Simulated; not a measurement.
# Tb2Ag2I4, LDA: a self-consistent calculation at fixed positions

Program: an electronic-structure code (development build), plane waves with its own PAW datasets. The cell is a known structure type with other elements put in, at an estimated volume. It was generated, and needn't be a real material.

## Input

Lengths are in Å, energies in eV and positions fractional. Keys for the starting density, mixing and convergence are left out.

```yaml
crystal:
  lattice:
    - [4.559367, 0.0, 0.0]
    - [-2.279683, 3.94853, 0.0]
    - [0.0, 0.0, 16.126992]
  atoms:
    - { symbol: Tb, position: [0.0, 0.0, 0.0] }
    - { symbol: Tb, position: [0.0, 0.0, 0.5] }
    - { symbol: Ag, position: [0.3333, 0.6667, 0.25] }
    - { symbol: Ag, position: [0.6666, 0.3333, 0.75] }
    - { symbol: I, position: [0.3333, 0.6667, 0.0834] }
    - { symbol: I, position: [0.6666, 0.3333, 0.5834] }
    - { symbol: I, position: [0.3333, 0.6667, 0.4166] }
    - { symbol: I, position: [0.6667, 0.3334, 0.9166] }
kpoints:
  mp_grid: { grid: [5, 5, 2], shift: [0.0, 0.0, 0.0] }
magnetization:
  spin_polarized: false
scf:
  occupations: { method: fermi_dirac }
  lower_state_search: "off"
hamiltonian:
  pseudopotentials: { kind: paw }
  xc: lda
basis:
  ecutwfc: 420
```

## Result

- Free energy: -63800.9695 eV per cell, -7975.1212 eV per atom (its zero depends on the PAW datasets)
- Energy extrapolated to zero smearing: -63800.1252 eV per cell
- Valence electrons: 144
- k-points at the start of the run: 26
- Spin: not polarised

Electrons near each atom are the smooth valence density's integral over a sphere (radii in Å: Tb 1.40, Ag 1.40, I 1.40). The spheres may overlap, only waves up to 11 Å⁻¹ are summed, and the values aren't ionic charges.

| Atom | Electrons |
|---|---|
| Tb 1 | 17.08 |
| Tb 2 | 17.08 |
| Ag 3 | 17.97 |
| Ag 4 | 17.97 |
| I 5 | 15.24 |
| I 6 | 15.24 |
| I 7 | 15.24 |
| I 8 | 15.24 |

Long-wave Fourier components of the smooth valence density, as its integral over the cell times exp(-iG·r), in electrons:

| h k l | d, Å | Re | Im |
|---|---|---|---|
| 0 0 2 | 8.063 | 30.3 | 0.00 |
| 0 0 4 | 4.032 | 33.5 | 0.00 |
| 0 1 0 | 3.949 | -11.6 | 0.00 |
| 1 0 0 | 3.949 | -11.6 | -0.01 |
| 1 -1 0 | 3.949 | -11.6 | -0.01 |
| 0 1 1 | 3.835 | 46.2 | 0.00 |
| 0 1 -1 | 3.835 | -46.2 | 0.01 |
| 1 0 1 | 3.835 | -46.2 | -0.01 |
| 1 0 -1 | 3.835 | 46.2 | 0.01 |
| 1 -1 1 | 3.835 | 46.2 | 0.01 |
| 1 -1 -1 | 3.835 | -46.2 | -0.01 |
| 0 1 2 | 3.546 | 28.7 | 0.00 |
| 0 1 -2 | 3.546 | 28.7 | 0.01 |
| 1 0 2 | 3.546 | 28.7 | 0.01 |

This state isn't known to be the ground state.
